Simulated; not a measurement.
# ThAs, r2SCAN0: a self-consistent calculation at fixed positions

Program: an electronic-structure code (development build), plane waves with its own PAW datasets. The cell is a known structure type with other elements put in, then strained and with its atoms displaced. It was generated, and needn't be a real material.

## Input

Lengths are in Å, energies in eV and positions fractional. Keys for the starting density, mixing and convergence are left out.

```yaml
crystal:
  lattice:
    - [0.132339, 3.06568, 3.018571]
    - [3.188199, 0.086494, 3.064416]
    - [3.225699, 3.149025, 0.048994]
  atoms:
    - { symbol: Th, position: [0.042844, 0.976223, 0.885196] }
    - { symbol: As, position: [0.535785, 0.508088, 0.499593] }
kpoints:
  mp_grid: { grid: [3, 3, 3], shift: [0, 0, 0] }
magnetization:
  spin_polarized: false
scf:
  occupations: { method: methfessel_paxton, width: 0.0593 }
hamiltonian:
  pseudopotentials: { kind: paw }
  xc: r2scan0
basis:
  ecutwfc: 500
```

## Result

The hybrid ran on the mesh above. Its free energy and density were then corrected to a 5×5×5 mesh, by adding the change that an r2SCAN run showed between the two meshes.

- Free energy: -18107.2090 eV per cell, -9053.6045 eV per atom (its zero depends on the PAW datasets)
- Valence electrons: 27
- k-points at the start of the run: 14
- Spin: not polarised

Electrons near each atom are the smooth valence density's integral over a sphere (radii in Å: Th 1.40, As 1.40). The spheres may overlap, only waves up to 11 Å⁻¹ are summed, and the values aren't ionic charges.

| Atom | Electrons |
|---|---|
| Th 1 | 8.48 |
| As 2 | 14.42 |

Long-wave Fourier components of the smooth valence density, as its integral over the cell times exp(-iG·r), in electrons:

| h k l | d, Å | Re | Im |
|---|---|---|---|
| 1 1 1 | 3.648 | -6.64 | 6.13 |
| 0 0 1 | 3.572 | -7.47 | 3.39 |
| 0 1 0 | 3.518 | -6.28 | 1.33 |
| 1 0 0 | 3.449 | -6.15 | 1.20 |
| 0 1 1 | 3.136 | 13.0 | 2.59 |
| 1 0 1 | 3.061 | 13.5 | -0.57 |
| 1 1 0 | 3.016 | 13.5 | -3.21 |
| 1 1 2 | 2.253 | 8.16 | -0.49 |
| 1 2 1 | 2.208 | 8.61 | -1.43 |
| 0 1 -1 | 2.148 | 8.86 | -1.17 |
| 2 1 1 | 2.148 | 8.09 | -3.21 |
| 1 0 -1 | 2.141 | 8.19 | -2.88 |
| 1 -1 0 | 2.133 | 8.67 | -1.87 |
| 1 2 2 | 1.926 | -6.32 | 3.07 |

This state isn't known to be the ground state.
